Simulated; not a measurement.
# Ir4As8, a composed functional +U: a self-consistent calculation at fixed positions

Program: an electronic-structure code (development build), plane waves with its own PAW datasets. The cell is a known structure type with other elements put in, then strained and with its atoms displaced. It was generated, and needn't be a real material.

## Input

Lengths are in Å, energies in eV and positions fractional. Keys for the starting density, mixing and convergence are left out.

```yaml
crystal:
  lattice:
    - [5.918757, -0.015958, -0.007754]
    - [-0.015958, 5.886152, 0.008818]
    - [-0.007754, 0.008818, 5.911375]
  atoms:
    - { symbol: Ir, position: [0.996206, 0.00557, 0.002792] }
    - { symbol: Ir, position: [0.495816, 0.001721, 0.503025] }
    - { symbol: Ir, position: [0.50433, 0.511364, 0.004527] }
    - { symbol: Ir, position: [0.0022, 0.511094, 0.505129] }
    - { symbol: As, position: [0.37681, 0.400587, 0.393327] }
    - { symbol: As, position: [0.125758, 0.632963, 0.886372] }
    - { symbol: As, position: [0.881275, 0.113767, 0.623708] }
    - { symbol: As, position: [0.615982, 0.870809, 0.12178] }
    - { symbol: As, position: [0.626131, 0.620665, 0.631488] }
    - { symbol: As, position: [0.877984, 0.366446, 0.107706] }
    - { symbol: As, position: [0.120882, 0.88333, 0.386376] }
    - { symbol: As, position: [0.376992, 0.116699, 0.879275] }
kpoints:
  mp_grid: { grid: [3, 3, 3], shift: [0.0, 0.0, 0.5] }
magnetization:
  spin_polarized: false
scf:
  occupations: { method: cold, width: 0.029 }
  lower_state_search: "off"
hamiltonian:
  pseudopotentials: { kind: paw }
  xc:
    exchange: { pbe: { weight: 1.0, kappa: 1.119, mu: 0.2213 } }
    correlation: pbesol
  hubbard:
    projectors: all-electron-ortho-atomic
    sites: [{ species: Ir, l: d, u: 4.05, j: 0.71 }]
basis:
  ecutwfc: 420
```

## Result

- Free energy: -86769.1499 eV per cell, -7230.7625 eV per atom (its zero depends on the PAW datasets)
- Energy extrapolated to zero smearing: -86769.1500 eV per cell
- Valence electrons: 188
- k-points at the start of the run: 14
- Spin: not polarised

Electrons near each atom are the smooth valence density's integral over a sphere (radii in Å: Ir 1.40, As 1.40). The spheres may overlap, only waves up to 11 Å⁻¹ are summed, and the values aren't ionic charges.

| Atom | Electrons |
|---|---|
| Ir 1 | 16.50 |
| Ir 2 | 16.38 |
| Ir 3 | 16.47 |
| Ir 4 | 16.38 |
| As 5 | 14.31 |
| As 6 | 14.32 |
| As 7 | 14.32 |
| As 8 | 14.40 |
| As 9 | 14.39 |
| As 10 | 14.34 |
| As 11 | 14.41 |
| As 12 | 14.29 |

Eigenvalues of the Hubbard occupation matrices (for one spin):

- Ir 1 5d: 0.68 0.68 0.91 0.92 0.93
- Ir 2 5d: 0.67 0.68 0.92 0.92 0.93
- Ir 3 5d: 0.68 0.68 0.91 0.92 0.92
- Ir 4 5d: 0.67 0.68 0.91 0.92 0.93

Long-wave Fourier components of the smooth valence density, as its integral over the cell times exp(-iG·r), in electrons:

| h k l | d, Å | Re | Im |
|---|---|---|---|
| 1 0 0 | 5.919 | 0.05 | -0.45 |
| 0 0 1 | 5.911 | 0.69 | 2.52 |
| 0 1 0 | 5.886 | 0.77 | 3.65 |
| 1 0 -1 | 4.188 | 0.50 | 1.78 |
| 1 -1 0 | 4.185 | 1.02 | 1.80 |
| 0 1 1 | 4.177 | 0.88 | -0.35 |
| 1 0 1 | 4.177 | -0.49 | 2.45 |
| 0 1 -1 | 4.165 | -0.05 | -0.91 |
| 1 1 0 | 4.162 | 3.34 | -2.12 |
| 1 -1 -1 | 3.422 | 7.90 | 1.99 |
| 1 -1 1 | 3.409 | 12.7 | 1.81 |
| 1 1 1 | 3.404 | 12.3 | -5.66 |
| 1 1 -1 | 3.403 | 12.4 | -2.88 |
| 2 0 0 | 2.959 | 42.7 | 0.18 |

This state isn't known to be the ground state.
